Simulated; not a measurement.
# PbVO3C, revPBE0: a self-consistent calculation at fixed positions

Program: an electronic-structure code (development build), plane waves with its own PAW datasets. The cell is a crystal's, with a point defect. It was generated, and needn't be a real material.

## Input

Lengths are in Å, energies in eV and positions fractional. Keys for the starting density, mixing and convergence are left out.

```yaml
crystal:
  lattice:
    - [3.835595, -0.003765, 0.052474]
    - [-0.003765, 3.805808, -0.159066]
    - [0.064154, -0.194474, 4.792272]
  atoms:
    - { symbol: Pb, position: [0.029583, 0.998711, 0.023216] }
    - { symbol: V, position: [0.471368, 0.503771, 0.570039], spin: 2.0 }
    - { symbol: O, position: [0.470345, 0.502596, 0.224797] }
    - { symbol: O, position: [0.495838, 0.994182, 0.67171] }
    - { symbol: O, position: [0.996429, 0.480392, 0.702442] }
    - { symbol: C, position: [0.864759, 0.046049, 0.542083] }
kpoints:
  mp_grid: { grid: [5, 5, 4], shift: [0, 0, 0] }
magnetization:
  spin_polarized: true
scf:
  occupations: { method: cold, width: 0.1118 }
hamiltonian:
  pseudopotentials: { kind: paw }
  xc: revpbe0
total_charge: 1
basis:
  ecutwfc: 420
```

## Result

- Free energy: -16792.3907 eV per cell, -2798.7318 eV per atom (its zero depends on the PAW datasets)
- Energy extrapolated to zero smearing: -16792.3908 eV per cell
- Valence electrons: 48
- k-points at the start of the run: 51
- Spin: collinear
- Total spin moment of the cell: about 0.1 μB

Electrons near each atom are the smooth valence density's integral over a sphere (radii in Å: Pb 1.40, V 1.40, O 0.95, C 1.06). The spheres may overlap, only waves up to 11 Å⁻¹ are summed, and the values aren't ionic charges. The spin moments are the program's own, from other spheres that don't overlap.

| Atom | Electrons | Spin moment, μB |
|---|---|---|
| Pb 1 | 11.81 | -0.02 |
| V 2 | 13.42 | 0.62 |
| O 3 | 5.68 | -0.11 |
| O 4 | 5.81 | -0.04 |
| O 5 | 5.68 | -0.03 |
| C 6 | 3.57 | -0.28 |

Long-wave Fourier components of the smooth valence density, as its integral over the cell times exp(-iG·r), in electrons:

| h k l | d, Å | Re | Im |
|---|---|---|---|
| 0 0 1 | 4.779 | -5.39 | 8.11 |
| 1 0 0 | 3.834 | -3.21 | -2.34 |
| 0 1 0 | 3.796 | -2.62 | -0.79 |
| 0 1 -1 | 3.099 | 11.0 | 0.51 |
| 1 0 1 | 3.031 | 12.6 | -1.08 |
| 1 0 -1 | 2.952 | 13.7 | -2.21 |
| 0 1 1 | 2.860 | 11.3 | 0.56 |
| 1 -1 0 | 2.698 | 10.6 | 3.14 |
| 1 1 0 | 2.697 | 11.6 | 0.85 |
| 1 -1 1 | 2.432 | 1.58 | -12.1 |
| 1 1 -1 | 2.390 | 0.90 | 5.77 |
| 0 0 2 | 2.389 | 2.52 | -13.8 |
| 1 1 1 | 2.310 | 1.89 | -10.2 |
| 1 -1 -1 | 2.275 | 2.62 | 4.39 |

This state isn't known to be the ground state. A hybrid can settle in a wrong state on a partly filled d or f shell, so these values are doubtful.
